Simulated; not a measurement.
# Se8Rb2Re2, r2SCAN: a self-consistent calculation at fixed positions

Program: an electronic-structure code (development build), plane waves with its own PAW datasets. The cell is a known structure type with other elements put in, at an estimated volume. It was generated, and needn't be a real material.

## Input

Lengths are in Å, energies in eV and positions fractional. Keys for the starting density, mixing and convergence are left out.

```yaml
crystal:
  lattice:
    - [6.345371, 0.0, 0.0]
    - [0.0, 6.345371, 0.0]
    - [0.0, 0.0, 8.326698]
  atoms:
    - { symbol: Se, position: [0.60675, 0.10675, 0.29696] }
    - { symbol: Se, position: [0.39325, 0.60675, 0.29696] }
    - { symbol: Se, position: [0.89325, 0.39325, 0.29696] }
    - { symbol: Se, position: [0.10675, 0.89325, 0.29696] }
    - { symbol: Se, position: [0.60675, 0.39325, 0.70304] }
    - { symbol: Se, position: [0.39325, 0.89325, 0.70304] }
    - { symbol: Se, position: [0.89325, 0.10675, 0.70304] }
    - { symbol: Se, position: [0.10675, 0.60675, 0.70304] }
    - { symbol: Rb, position: [0.25, 0.25, 0.0] }
    - { symbol: Rb, position: [0.75, 0.75, 0.0] }
    - { symbol: Re, position: [0.25, 0.25, 0.5] }
    - { symbol: Re, position: [0.75, 0.75, 0.5] }
kpoints:
  mp_grid: { grid: [3, 3, 2], shift: [0.5, 0.5, 0.5] }
magnetization:
  spin_polarized: false
scf:
  occupations: { method: fermi_dirac }
  lower_state_search: "off"
hamiltonian:
  pseudopotentials: { kind: paw }
  xc: r2scan
basis:
  ecutwfc: 500
```

## Result

- Free energy: -72141.2060 eV per cell, -6011.7672 eV per atom (its zero depends on the PAW datasets)
- Energy extrapolated to zero smearing: -72141.0727 eV per cell
- Valence electrons: 176
- k-points at the start of the run: 3
- Spin: not polarised

Electrons near each atom are the smooth valence density's integral over a sphere (radii in Å: Se 1.40, Rb 1.40, Re 1.40). The spheres may overlap, only waves up to 11 Å⁻¹ are summed, and the values aren't ionic charges.

| Atom | Electrons |
|---|---|
| Se 1 | 14.82 |
| Se 2 | 14.82 |
| Se 3 | 14.82 |
| Se 4 | 14.82 |
| Se 5 | 14.82 |
| Se 6 | 14.82 |
| Se 7 | 14.82 |
| Se 8 | 14.82 |
| Rb 9 | 7.47 |
| Rb 10 | 7.47 |
| Re 11 | 12.96 |
| Re 12 | 12.96 |

Long-wave Fourier components of the smooth valence density, as its integral over the cell times exp(-iG·r), in electrons:

| h k l | d, Å | Re | Im |
|---|---|---|---|
| 0 0 1 | 8.327 | -46.8 | 0.00 |
| 1 1 0 | 4.487 | 6.27 | 0.00 |
| 1 -1 0 | 4.487 | -6.27 | 0.00 |
| 0 0 2 | 4.163 | -52.5 | 0.00 |
| 1 1 1 | 3.950 | -1.73 | 0.00 |
| 1 1 -1 | 3.950 | -1.73 | 0.00 |
| 1 -1 1 | 3.950 | 1.73 | 0.00 |
| 1 -1 -1 | 3.950 | 1.73 | 0.00 |
| 0 2 0 | 3.173 | -5.69 | 0.00 |
| 2 0 0 | 3.173 | -5.69 | 0.00 |
| 1 1 2 | 3.052 | -52.9 | 0.00 |
| 1 1 -2 | 3.052 | -52.9 | 0.00 |
| 1 -1 2 | 3.052 | 52.9 | 0.00 |
| 1 -1 -2 | 3.052 | 52.9 | 0.00 |

This state isn't known to be the ground state.
